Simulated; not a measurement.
# Cl7Cs2, a composed functional: a self-consistent calculation at fixed positions

Program: an electronic-structure code (development build), plane waves with its own PAW datasets. The cell is a known structure type with other elements put in, then strained and with its atoms displaced. It was generated, and needn't be a real material.

## Input

Lengths are in Å, energies in eV and positions fractional. Keys for the starting density, mixing and convergence are left out.

```yaml
crystal:
  lattice:
    - [7.679577, -0.00736, 0.004683]
    - [-3.846163, 6.655072, -0.010613]
    - [0.003797, -0.007743, 6.227938]
  atoms:
    - { symbol: Cl, position: [0.173873, 0.842039, 0.235925] }
    - { symbol: Cl, position: [0.173576, 0.343399, 0.253754] }
    - { symbol: Cl, position: [0.661658, 0.835131, 0.238531] }
    - { symbol: Cl, position: [0.825052, 0.158669, 0.758011] }
    - { symbol: Cl, position: [0.352259, 0.178344, 0.753305] }
    - { symbol: Cl, position: [0.833733, 0.662578, 0.753093] }
    - { symbol: Cl, position: [0.998367, 0.997329, 0.001222] }
    - { symbol: Cs, position: [0.661479, 0.325076, 0.2626] }
    - { symbol: Cs, position: [0.331704, 0.668289, 0.75311] }
kpoints:
  mp_grid: { grid: [3, 3, 3], shift: [0.0, 0.5, 0.0] }
magnetization:
  spin_polarized: false
scf:
  occupations: { method: fermi_dirac }
  lower_state_search: "off"
hamiltonian:
  pseudopotentials: { kind: paw }
  xc: { exchange: r2scan, correlation: pbesol }
basis:
  ecutwfc: 500
```

## Result

- Free energy: -19003.5569 eV per cell, -2111.5063 eV per atom (its zero depends on the PAW datasets)
- Energy extrapolated to zero smearing: -19003.4457 eV per cell
- Valence electrons: 67
- k-points at the start of the run: 14
- Spin: not polarised

Electrons near each atom are the smooth valence density's integral over a sphere (radii in Å: Cl 1.28, Cs 1.40). The spheres may overlap, only waves up to 11 Å⁻¹ are summed, and the values aren't ionic charges.

| Atom | Electrons |
|---|---|
| Cl 1 | 6.02 |
| Cl 2 | 6.03 |
| Cl 3 | 6.03 |
| Cl 4 | 6.02 |
| Cl 5 | 6.03 |
| Cl 6 | 6.02 |
| Cl 7 | 5.75 |
| Cs 8 | 6.67 |
| Cs 9 | 6.67 |

Long-wave Fourier components of the smooth valence density, as its integral over the cell times exp(-iG·r), in electrons:

| h k l | d, Å | Re | Im |
|---|---|---|---|
| 1 -1 0 | 6.656 | 4.29 | -0.11 |
| 0 1 0 | 6.651 | 5.29 | -0.22 |
| 1 0 0 | 6.645 | 3.52 | 0.07 |
| 0 0 1 | 6.228 | 6.75 | 0.03 |
| 1 -1 1 | 4.553 | 5.04 | 0.13 |
| 0 1 -1 | 4.552 | 5.82 | 1.58 |
| 1 0 -1 | 4.545 | 5.57 | -0.08 |
| 1 0 1 | 4.544 | 4.34 | -0.21 |
| 1 -1 -1 | 4.543 | 4.43 | 0.44 |
| 0 1 1 | 4.540 | 5.22 | 0.69 |
| 1 -2 0 | 3.843 | 3.84 | -0.12 |
| 2 -1 0 | 3.840 | 3.88 | 0.30 |
| 1 1 0 | 3.837 | 3.78 | 1.69 |
| 2 -2 0 | 3.328 | -12.5 | -0.05 |

This state isn't known to be the ground state.
